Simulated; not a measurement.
# TaSe2Pb, PBE: a self-consistent calculation at fixed positions

Program: an electronic-structure code (development build), plane waves with its own PAW datasets. The cell is strained, with displaced atoms. It was generated, and needn't be a real material.

## Input

Lengths are in Å, energies in eV and positions fractional. Keys for the starting density, mixing and convergence are left out.

```yaml
crystal:
  lattice:
    - [3.5091, 2.0e-05, -9.7e-05]
    - [-1.754533, 3.039047, 2.5e-05]
    - [-0.000265, -7.4e-05, 9.538082]
  atoms:
    - { symbol: Ta, position: [0.321086, 0.660818, 0.518487] }
    - { symbol: Se, position: [0.999973, 0.009662, 0.327323] }
    - { symbol: Se, position: [0.037861, 0.031725, 0.676183] }
    - { symbol: Pb, position: [0.025526, 0.021459, 0.014864] }
kpoints:
  mp_grid: { grid: [6, 6, 2], shift: [0.0, 0.0, 0.5] }
magnetization:
  spin_polarized: false
scf:
  occupations: { method: fermi_dirac }
  lower_state_search: "off"
hamiltonian:
  pseudopotentials: { kind: paw }
  xc: pbe
basis:
  ecutwfc: 420
```

## Result

- Free energy: -32779.1447 eV per cell, -8194.7862 eV per atom (its zero depends on the PAW datasets)
- Energy extrapolated to zero smearing: -32779.1131 eV per cell
- Valence electrons: 59
- k-points at the start of the run: 36
- Spin: not polarised

Electrons near each atom are the smooth valence density's integral over a sphere (radii in Å: Ta 1.40, Se 1.40, Pb 1.40). The spheres may overlap, only waves up to 11 Å⁻¹ are summed, and the values aren't ionic charges.

| Atom | Electrons |
|---|---|
| Ta 1 | 11.20 |
| Se 2 | 15.07 |
| Se 3 | 15.32 |
| Pb 4 | 11.90 |

Long-wave Fourier components of the smooth valence density, as the integral over the cell of the density times exp(-iG·r), in electrons:

| h k l | d, Å | Re | Im |
|---|---|---|---|
| 0 0 1 | 9.538 | -13.0 | 0.33 |
| 0 0 2 | 4.769 | 4.00 | -3.81 |
| 0 0 3 | 3.179 | 23.5 | -0.55 |
| 0 1 0 | 3.039 | 25.6 | 1.76 |
| 1 0 0 | 3.039 | 26.2 | -9.76 |
| 1 -1 0 | 3.039 | 25.9 | 5.65 |
| 0 1 -1 | 2.896 | 0.14 | -3.85 |
| 1 0 -1 | 2.896 | -2.69 | 6.68 |
| 0 1 1 | 2.896 | 1.34 | -6.04 |
| 1 -1 -1 | 2.896 | 0.43 | -4.61 |
| 1 0 1 | 2.896 | 2.92 | 4.47 |
| 1 -1 1 | 2.896 | 1.02 | -6.44 |
| 1 0 -2 | 2.563 | -4.20 | -4.05 |
| 0 1 -2 | 2.563 | -7.71 | 5.08 |

This state isn't known to be the ground state.
